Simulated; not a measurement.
# O6Bi2Ag2, a composed functional: a self-consistent calculation at fixed positions

Program: an electronic-structure code (development build), plane waves with its own PAW datasets. The cell is a known structure type with other elements put in, at an estimated volume, with no exact symmetry. It was generated, and needn't be a real material.

## Input

Lengths are in Å, energies in eV and positions fractional. Keys for the starting density, mixing and convergence are left out.

```yaml
crystal:
  lattice:
    - [5.70616357, 0.00165896, -0.00435837]
    - [-2.85164479, 4.95275236, 0.00460677]
    - [-0.00510855, -3.29971441, 5.43915852]
  atoms:
    - { symbol: O, position: [0.571945, 0.501533, 0.781434] }
    - { symbol: O, position: [0.250714, 0.858254, 0.808791] }
    - { symbol: O, position: [0.964541, 0.27137, 0.789696] }
    - { symbol: O, position: [0.513194, 0.522808, 0.210882] }
    - { symbol: O, position: [0.744204, 0.221652, 0.282449] }
    - { symbol: O, position: [0.061747, 0.800619, 0.224718] }
    - { symbol: Bi, position: [0.374012, 0.701505, 0.017444] }
    - { symbol: Bi, position: [0.660211, 0.328352, 0.967915] }
    - { symbol: Ag, position: [0.135886, 0.261746, 0.376058] }
    - { symbol: Ag, position: [0.887566, 0.732491, 0.634583] }
kpoints:
  mp_grid: { grid: [4, 4, 4], shift: [0.0, 0.5, 0.5] }
magnetization:
  spin_polarized: false
scf:
  occupations: { method: fermi_dirac, width: 0.0156 }
  lower_state_search: "off"
hamiltonian:
  pseudopotentials: { kind: paw }
  xc: { exchange: { slater: 0.17, rpbe: 0.83 }, correlation: pbesol }
basis:
  ecutwfc: 420
```

## Result

- Free energy: -43251.7972 eV per cell, -4325.1797 eV per atom (its zero depends on the PAW datasets)
- Energy extrapolated to zero smearing: -43251.7959 eV per cell
- Valence electrons: 104
- k-points at the start of the run: 32
- Spin: not polarised

Electrons near each atom are the smooth valence density's integral over a sphere (radii in Å: O 0.95, Bi 1.40, Ag 1.40). The spheres may overlap, only waves up to 11 Å⁻¹ are summed, and the values aren't ionic charges.

| Atom | Electrons |
|---|---|
| O 1 | 5.68 |
| O 2 | 5.64 |
| O 3 | 5.57 |
| O 4 | 5.68 |
| O 5 | 5.50 |
| O 6 | 5.53 |
| Bi 7 | 12.85 |
| Bi 8 | 13.16 |
| Ag 9 | 17.91 |
| Ag 10 | 18.07 |

Long-wave Fourier components of the smooth valence density, as its integral over the cell times exp(-iG·r), in electrons:

| h k l | d, Å | Re | Im |
|---|---|---|---|
| 0 0 1 | 5.441 | 6.05 | 1.40 |
| 0 1 -1 | 4.739 | 10.3 | 5.46 |
| 1 -1 0 | 4.734 | 7.93 | -6.63 |
| 1 0 0 | 4.732 | 8.74 | 1.74 |
| 0 1 0 | 4.236 | -15.9 | 0.15 |
| 1 0 -1 | 4.231 | -14.6 | -1.68 |
| 1 -1 1 | 4.225 | -5.62 | -2.61 |
| 1 -1 -1 | 3.150 | -31.6 | 1.48 |
| 0 1 -2 | 3.148 | -34.8 | -1.41 |
| 1 0 1 | 3.146 | -33.6 | 2.11 |
| 1 1 -1 | 2.859 | 29.3 | -2.87 |
| 1 -2 1 | 2.857 | 27.0 | -2.81 |
| 2 -1 0 | 2.853 | 23.9 | -3.39 |
| 0 1 1 | 2.727 | -18.4 | 1.97 |

This state isn't known to be the ground state.
